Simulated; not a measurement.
# C6N2Br2, PBE: a self-consistent calculation at fixed positions

Program: an electronic-structure code (development build), plane waves with its own PAW datasets. The cell matches entry 7155755 of the Crystallography Open Database, at 1.002 times its volume per atom.

## Input

Lengths are in Å, energies in eV and positions fractional. Keys for the starting density, mixing and convergence are left out.

```yaml
crystal:
  lattice:
    - [5.099264, 0.0, 0.0]
    - [0.0, 6.178567, 0.0]
    - [-0.620419, 0.0, 6.177616]
  atoms:
    - { symbol: C, position: [0.0347, 0.25, 0.7405] }
    - { symbol: C, position: [0.9653, 0.75, 0.2595] }
    - { symbol: C, position: [0.8902, 0.25, 0.8805] }
    - { symbol: C, position: [0.1098, 0.75, 0.1195] }
    - { symbol: C, position: [0.7189, 0.25, 0.039] }
    - { symbol: C, position: [0.2811, 0.75, 0.961] }
    - { symbol: "N", position: [0.5766, 0.25, 0.1721] }
    - { symbol: "N", position: [0.4234, 0.75, 0.8279] }
    - { symbol: Br, position: [0.24708, 0.25, 0.52785] }
    - { symbol: Br, position: [0.75292, 0.75, 0.47215] }
kpoints:
  mp_grid: { grid: [4, 3, 3], shift: [0.5, 0.0, 0.5] }
magnetization:
  spin_polarized: false
scf:
  occupations: { method: fermi_dirac }
  lower_state_search: "off"
hamiltonian:
  pseudopotentials: { kind: paw }
  xc: pbe
basis:
  ecutwfc: 420
```

## Result

- Free energy: -7832.1939 eV per cell, -783.2194 eV per atom (its zero depends on the PAW datasets)
- Energy extrapolated to zero smearing: -7832.1939 eV per cell
- Valence electrons: 48
- k-points at the start of the run: 12
- Spin: not polarised

Electrons near each atom are the smooth valence density's integral over a sphere (radii in Å: C 1.06, N 1.02, Br 1.40). The spheres may overlap, only waves up to 11 Å⁻¹ are summed, and the values aren't ionic charges.

| Atom | Electrons |
|---|---|
| C 1 | 4.47 |
| C 2 | 4.47 |
| C 3 | 4.76 |
| C 4 | 4.76 |
| C 5 | 5.01 |
| C 6 | 5.01 |
| N 7 | 5.27 |
| N 8 | 5.27 |
| Br 9 | 6.24 |
| Br 10 | 6.24 |

Long-wave Fourier components of the smooth valence density, as the integral over the cell of the density times exp(-iG·r), in electrons:

| h k l | d, Å | Re | Im |
|---|---|---|---|
| 0 0 1 | 6.178 | 4.62 | 0.00 |
| 1 0 0 | 5.074 | 2.56 | 0.00 |
| 0 1 1 | 4.369 | 2.98 | 0.00 |
| 0 1 -1 | 4.369 | -2.98 | 0.00 |
| 1 0 -1 | 4.128 | -6.40 | 0.00 |
| 1 1 0 | 3.921 | 3.50 | 0.00 |
| 1 -1 0 | 3.921 | -3.50 | 0.00 |
| 1 0 1 | 3.742 | 2.95 | 0.00 |
| 1 1 -1 | 3.433 | 1.65 | 0.00 |
| 1 -1 -1 | 3.433 | -1.65 | 0.00 |
| 1 1 1 | 3.201 | 27.4 | 0.00 |
| 1 -1 1 | 3.201 | -27.4 | 0.00 |
| 0 2 0 | 3.089 | -26.6 | 0.00 |
| 0 0 2 | 3.089 | 1.20 | 0.00 |

This state isn't known to be the ground state.
